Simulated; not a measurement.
# KAgF3, Hartree-Fock: a self-consistent calculation at fixed positions

Program: an electronic-structure code (development build), plane waves with its own PAW datasets. The cell is a known structure type with other elements put in, at an estimated volume. It was generated, and needn't be a real material.

## Input

Lengths are in Å, energies in eV and positions fractional. Keys for the starting density, mixing and convergence are left out.

```yaml
crystal:
  lattice:
    - [4.078867, 0.0, 0.0]
    - [0.0, 4.078867, 0.0]
    - [0.0, 0.0, 4.078867]
  atoms:
    - { symbol: K, position: [0.0, 0.0, 0.0] }
    - { symbol: Ag, position: [0.5, 0.5, 0.5] }
    - { symbol: F, position: [0.5, 0.5, 0.0] }
    - { symbol: F, position: [0.0, 0.5, 0.5] }
    - { symbol: F, position: [0.5, 0.0, 0.5] }
kpoints:
  mp_grid: { grid: [3, 3, 3], shift: [0, 0, 0] }
magnetization:
  spin_polarized: false
scf:
  occupations: { method: fermi_dirac, width: 0.14 }
hamiltonian:
  pseudopotentials: { kind: paw }
  xc: hf
basis:
  ecutwfc: 420
```

## Result

The hybrid ran on the mesh above. Its free energy and density were then corrected to a 5×5×5 mesh, by adding the change that a PBE run showed between the two meshes.

- Free energy: -11451.0524 eV per cell, -2290.2105 eV per atom (its zero depends on the PAW datasets)
- Valence electrons: 49
- k-points at the start of the run: 4
- Spin: not polarised

Electrons near each atom are the smooth valence density's integral over a sphere (radii in Å: K 1.40, Ag 1.40, F 0.96). The spheres may overlap, only waves up to 11 Å⁻¹ are summed, and the values aren't ionic charges.

| Atom | Electrons |
|---|---|
| K 1 | 7.81 |
| Ag 2 | 18.51 |
| F 3 | 6.86 |
| F 4 | 6.86 |
| F 5 | 6.86 |

Long-wave Fourier components of the smooth valence density, as its integral over the cell times exp(-iG·r), in electrons:

| h k l | d, Å | Re | Im |
|---|---|---|---|
| 0 0 1 | 4.079 | -14.9 | 0.00 |
| 0 1 0 | 4.079 | -14.9 | 0.00 |
| 1 0 0 | 4.079 | -14.9 | 0.00 |
| 0 1 1 | 2.884 | 11.7 | 0.00 |
| 0 1 -1 | 2.884 | 11.7 | 0.00 |
| 1 0 1 | 2.884 | 11.7 | 0.00 |
| 1 0 -1 | 2.884 | 11.7 | 0.00 |
| 1 1 0 | 2.884 | 11.7 | 0.00 |
| 1 -1 0 | 2.884 | 11.7 | 0.00 |
| 1 1 1 | 2.355 | 7.78 | 0.00 |
| 1 1 -1 | 2.355 | 7.78 | 0.00 |
| 1 -1 1 | 2.355 | 7.78 | 0.00 |
| 1 -1 -1 | 2.355 | 7.78 | 0.00 |
| 0 0 2 | 2.039 | 24.2 | 0.00 |

This state isn't known to be the ground state.
